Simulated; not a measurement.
# CrNaS2, PBE0: a self-consistent calculation at fixed positions

Program: an electronic-structure code (development build), plane waves with its own PAW datasets. The cell matches entry 1527169 of the Crystallography Open Database, at 1.043 times its volume per atom.

## Input

Lengths are in Å, energies in eV and positions fractional. Keys for the starting density, mixing and convergence are left out.

```yaml
crystal:
  lattice:
    - [0.0, -1.854032, 3.066472]
    - [0.921407, -3.462907, 0.0]
    - [6.967986, 0.0, 0.0]
  atoms:
    - { symbol: Cr, position: [0.0, 0.0, 0.0], spin: 3.0 }
    - { symbol: Na, position: [0.5, 0.0, 0.5] }
    - { symbol: S, position: [0.264, 0.472, 0.792] }
    - { symbol: S, position: [0.736, 0.528, 0.208] }
kpoints:
  mp_grid: { grid: [6, 6, 3], shift: [0, 0, 0] }
magnetization:
  spin_polarized: true
scf:
  occupations: { method: fermi_dirac }
hamiltonian:
  pseudopotentials: { kind: paw }
  xc: pbe0
basis:
  ecutwfc: 420
```

## Result

- Free energy: -6673.8392 eV per cell, -1668.4598 eV per atom (its zero depends on the PAW datasets)
- Energy extrapolated to zero smearing: -6673.8392 eV per cell
- Valence electrons: 35
- k-points at the start of the run: 34
- Spin: collinear
- Total spin moment of the cell: about 3.0 μB

Electrons near each atom are the smooth valence density's integral over a sphere (radii in Å: Cr 1.40, Na 1.40, S 1.32). The spheres may overlap, only waves up to 11 Å⁻¹ are summed, and the values aren't ionic charges. The spin moments are the program's own, from other spheres that don't overlap.

| Atom | Electrons | Spin moment, μB |
|---|---|---|
| Cr 1 | 13.10 | 2.95 |
| Na 2 | 8.30 | 0.00 |
| S 3 | 5.41 | -0.10 |
| S 4 | 5.41 | -0.10 |

Long-wave Fourier components of the smooth valence density, as its integral over the cell times exp(-iG·r), in electrons:

| h k l | d, Å | Re | Im |
|---|---|---|---|
| 0 0 1 | 6.654 | 7.09 | 0.00 |
| 0 0 2 | 3.327 | 11.3 | 0.00 |
| 0 1 1 | 3.067 | 2.21 | 0.00 |
| 1 0 0 | 3.067 | 2.21 | 0.00 |
| 1 1 0 | 3.067 | 2.21 | 0.00 |
| 0 1 0 | 2.963 | 10.7 | 0.00 |
| 1 0 -1 | 2.963 | 10.7 | 0.00 |
| 1 1 1 | 2.963 | 10.7 | 0.00 |
| 0 1 2 | 2.635 | 18.6 | 0.00 |
| 1 0 1 | 2.635 | 18.6 | 0.00 |
| 1 1 -1 | 2.635 | 18.6 | 0.00 |
| 0 1 -1 | 2.450 | 0.50 | 0.00 |
| 1 0 -2 | 2.450 | 0.50 | 0.00 |
| 1 1 2 | 2.450 | 0.50 | 0.00 |

This state isn't known to be the ground state. A hybrid can settle in a wrong state on a partly filled d or f shell, so these values are doubtful.
